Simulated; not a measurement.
# Cu2O2C, a composed functional: a self-consistent calculation at fixed positions

Program: an electronic-structure code (development build), plane waves with its own PAW datasets. The cell is a crystal's, with a point defect. It was generated, and needn't be a real material.

## Input

Lengths are in Å, energies in eV and positions fractional. Keys for the starting density, mixing and convergence are left out.

```yaml
crystal:
  lattice:
    - [2.408901, 1.77311, -0.011436]
    - [2.446022, -1.823952, -0.001749]
    - [0.916976, 0.004854, -5.259854]
  atoms:
    - { symbol: Cu, position: [0.494047, 0.985654, 0.994996], spin: 1.0 }
    - { symbol: Cu, position: [0.979395, 0.496496, 0.487187], spin: 1.0 }
    - { symbol: O, position: [0.407405, 0.590359, 0.764187], spin: 0.0 }
    - { symbol: O, position: [0.595433, 0.414426, 0.228461], spin: 0.0 }
    - { symbol: C, position: [0.424253, 0.90609, 0.336685], spin: 0.0 }
kpoints:
  mp_grid: { grid: [4, 4, 2], shift: [0, 0, 0] }
magnetization:
  spin_polarized: true
scf:
  occupations: { method: gaussian, width: 0.0227 }
hamiltonian:
  pseudopotentials: { kind: paw }
  xc:
    exchange: pbe
    correlation: pbe
    exx: { coeff: 0.242, omega: 0.268 }
basis:
  ecutwfc: 420
```

## Result

The hybrid ran on the mesh above. Its free energy and density were then corrected to a 6×6×4 mesh, by adding the change that a PBE run showed between the two meshes.

- Free energy: -14623.6225 eV per cell, -2924.7245 eV per atom (its zero depends on the PAW datasets)
- Valence electrons: 54
- k-points at the start of the run: 20
- Spin: collinear, with every site's spin moment under 0.01 μB

Electrons near each atom are the smooth valence density's integral over a sphere (radii in Å: Cu 1.40, O 0.95, C 1.06). The spheres may overlap, only waves up to 11 Å⁻¹ are summed, and the values aren't ionic charges.

| Atom | Electrons |
|---|---|
| Cu 1 | 19.41 |
| Cu 2 | 19.24 |
| O 3 | 5.66 |
| O 4 | 5.78 |
| C 5 | 3.88 |

Long-wave Fourier components of the smooth valence density, as its integral over the cell times exp(-iG·r), in electrons:

| h k l | d, Å | Re | Im |
|---|---|---|---|
| 0 0 1 | 5.257 | -0.44 | -3.41 |
| 0 1 0 | 2.904 | -5.63 | 2.35 |
| 1 0 0 | 2.845 | -8.91 | 0.29 |
| 0 1 1 | 2.659 | 22.2 | 0.95 |
| 0 0 2 | 2.629 | 18.4 | 4.35 |
| 1 0 1 | 2.623 | -23.2 | -2.02 |
| 0 1 -1 | 2.439 | 27.8 | 0.66 |
| 1 0 -1 | 2.396 | -29.3 | -1.26 |
| 1 1 0 | 2.390 | -19.0 | -5.27 |
| 1 1 1 | 2.334 | -0.47 | 2.34 |
| 0 1 2 | 2.055 | 3.51 | 0.38 |
| 1 1 -1 | 2.045 | 2.17 | -0.34 |
| 1 0 2 | 2.044 | 6.25 | 1.91 |
| 1 1 2 | 1.945 | -26.2 | -5.69 |

This state isn't known to be the ground state.
